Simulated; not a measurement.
# Ge2Tm6Co, a composed functional: a self-consistent calculation at fixed positions

Program: an electronic-structure code (development build), plane waves with its own PAW datasets. The cell is a known structure type with other elements put in, then strained and with its atoms displaced. It was generated, and needn't be a real material.

## Input

Lengths are in Å, energies in eV and positions fractional. Keys for the starting density, mixing and convergence are left out.

```yaml
crystal:
  lattice:
    - [8.022379, -0.02345, -0.094417]
    - [-4.031498, 6.960293, 0.120791]
    - [-0.048572, 0.04371, 4.081404]
  atoms:
    - { symbol: Ge, position: [0.324412, 0.660599, 0.950004] }
    - { symbol: Ge, position: [0.650925, 0.315651, 0.983699] }
    - { symbol: Tm, position: [0.24321, 0.996175, 0.030156] }
    - { symbol: Tm, position: [0.777791, 0.752872, 0.998112] }
    - { symbol: Tm, position: [0.013131, 0.243478, 0.985977] }
    - { symbol: Tm, position: [0.599911, 0.00436, 0.539076] }
    - { symbol: Tm, position: [0.400452, 0.432866, 0.552515] }
    - { symbol: Tm, position: [0.02154, 0.592996, 0.464257] }
    - { symbol: Co, position: [0.00697, 0.997483, 0.536903] }
kpoints:
  mp_grid: { grid: [3, 3, 5], shift: [0.5, 0.0, 0.0] }
magnetization:
  spin_polarized: false
scf:
  occupations: { method: fermi_dirac }
  lower_state_search: "off"
hamiltonian:
  pseudopotentials: { kind: paw }
  xc:
    exchange: { pbe: { weight: 1.0, kappa: 1.211, mu: 0.1486 } }
    correlation: { pbe: { weight: 1.0, beta: 0.0506 } }
basis:
  ecutwfc: 420
```

## Result

- Free energy: -90624.1823 eV per cell, -10069.3536 eV per atom (its zero depends on the PAW datasets)
- Energy extrapolated to zero smearing: -90623.1057 eV per cell
- Valence electrons: 183
- k-points at the start of the run: 23
- Spin: not polarised

Electrons near each atom are the smooth valence density's integral over a sphere (radii in Å: Ge 1.40, Tm 1.40, Co 1.39). The spheres may overlap, only waves up to 11 Å⁻¹ are summed, and the values aren't ionic charges.

| Atom | Electrons |
|---|---|
| Ge 1 | 12.99 |
| Ge 2 | 12.86 |
| Tm 3 | 20.96 |
| Tm 4 | 20.94 |
| Tm 5 | 20.96 |
| Tm 6 | 20.80 |
| Tm 7 | 20.85 |
| Tm 8 | 20.82 |
| Co 9 | 16.56 |

Long-wave Fourier components of the smooth valence density, as its integral over the cell times exp(-iG·r), in electrons:

| h k l | d, Å | Re | Im |
|---|---|---|---|
| 1 -1 0 | 6.963 | 10.8 | 2.58 |
| 0 1 0 | 6.947 | 10.5 | 2.29 |
| 1 0 0 | 6.930 | 15.0 | -6.61 |
| 0 0 1 | 4.080 | 9.66 | 12.7 |
| 1 -2 0 | 4.020 | -7.43 | -6.50 |
| 2 -1 0 | 4.010 | 4.86 | -1.94 |
| 1 1 0 | 4.001 | 0.28 | 9.04 |
| 1 -1 -1 | 3.569 | 20.1 | -14.4 |
| 0 1 1 | 3.551 | 11.2 | -2.91 |
| 1 0 -1 | 3.531 | 7.59 | 10.0 |
| 1 0 1 | 3.501 | 5.97 | -8.46 |
| 0 1 -1 | 3.486 | 3.02 | -3.04 |
| 2 -2 0 | 3.481 | 18.6 | 0.78 |
| 0 2 0 | 3.474 | 19.9 | -5.18 |

This state isn't known to be the ground state.
